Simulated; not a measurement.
# Y2Be2O6, LDA: a self-consistent calculation at fixed positions

Program: an electronic-structure code (development build), plane waves with its own PAW datasets. The cell is a known structure type with other elements put in, then strained and with its atoms displaced. It was generated, and needn't be a real material.

## Input

Lengths are in Å, energies in eV and positions fractional. Keys for the starting density, mixing and convergence are left out.

```yaml
crystal:
  lattice:
    - [1.740852, 2.95393, 0.017175]
    - [-3.458441, -0.013436, 4.0e-06]
    - [-1.3e-05, 0.062035, 10.732136]
  atoms:
    - { symbol: "Y", position: [0.967764, 0.015326, 0.016935] }
    - { symbol: "Y", position: [0.954705, 0.000484, 0.507706] }
    - { symbol: Be, position: [0.64512, 0.337175, 0.236955] }
    - { symbol: Be, position: [0.383996, 0.677934, 0.730402] }
    - { symbol: O, position: [0.989656, 0.998187, 0.266548] }
    - { symbol: O, position: [0.970772, 0.998802, 0.756159] }
    - { symbol: O, position: [0.687314, 0.374817, 0.068443] }
    - { symbol: O, position: [0.265528, 0.624835, 0.565027] }
    - { symbol: O, position: [0.675646, 0.355264, 0.427846] }
    - { symbol: O, position: [0.37957, 0.667892, 0.906735] }
kpoints:
  mp_grid: { grid: [6, 6, 2], shift: [0.5, 0.0, 0.0] }
magnetization:
  spin_polarized: false
scf:
  occupations: { method: fermi_dirac }
  lower_state_search: "off"
hamiltonian:
  pseudopotentials: { kind: paw }
  xc: lda
basis:
  ecutwfc: 420
```

## Result

- Free energy: -11005.5494 eV per cell, -1100.5549 eV per atom (its zero depends on the PAW datasets)
- Energy extrapolated to zero smearing: -11005.4074 eV per cell
- Valence electrons: 62
- k-points at the start of the run: 36
- Spin: not polarised

Electrons near each atom are the smooth valence density's integral over a sphere (radii in Å: Y 1.40, Be 1.31, O 0.95). The spheres may overlap, only waves up to 11 Å⁻¹ are summed, and the values aren't ionic charges.

| Atom | Electrons |
|---|---|
| Y 1 | 9.61 |
| Y 2 | 9.72 |
| Be 3 | 2.05 |
| Be 4 | 2.39 |
| O 5 | 5.52 |
| O 6 | 5.50 |
| O 7 | 5.87 |
| O 8 | 5.83 |
| O 9 | 5.68 |
| O 10 | 5.60 |

Long-wave Fourier components of the smooth valence density, as its integral over the cell times exp(-iG·r), in electrons:

| h k l | d, Å | Re | Im |
|---|---|---|---|
| 0 0 1 | 10.732 | -0.95 | -0.01 |
| 0 0 2 | 5.366 | 16.2 | -0.18 |
| 0 0 3 | 3.577 | -1.51 | -1.34 |
| 1 -1 0 | 2.993 | 11.2 | 3.70 |
| 0 1 0 | 2.973 | 7.66 | -0.09 |
| 1 0 0 | 2.947 | 10.9 | 4.30 |
| 1 -1 1 | 2.887 | -6.84 | -0.32 |
| 1 -1 -1 | 2.879 | 9.84 | 0.68 |
| 0 1 1 | 2.869 | -6.55 | -0.25 |
| 0 1 -1 | 2.860 | 7.14 | 0.21 |
| 1 0 1 | 2.850 | 4.61 | 0.57 |
| 1 0 -1 | 2.833 | -8.99 | 2.13 |
| 0 0 4 | 2.683 | 12.5 | -6.25 |
| 1 -1 2 | 2.620 | -4.37 | 1.21 |

This state isn't known to be the ground state.
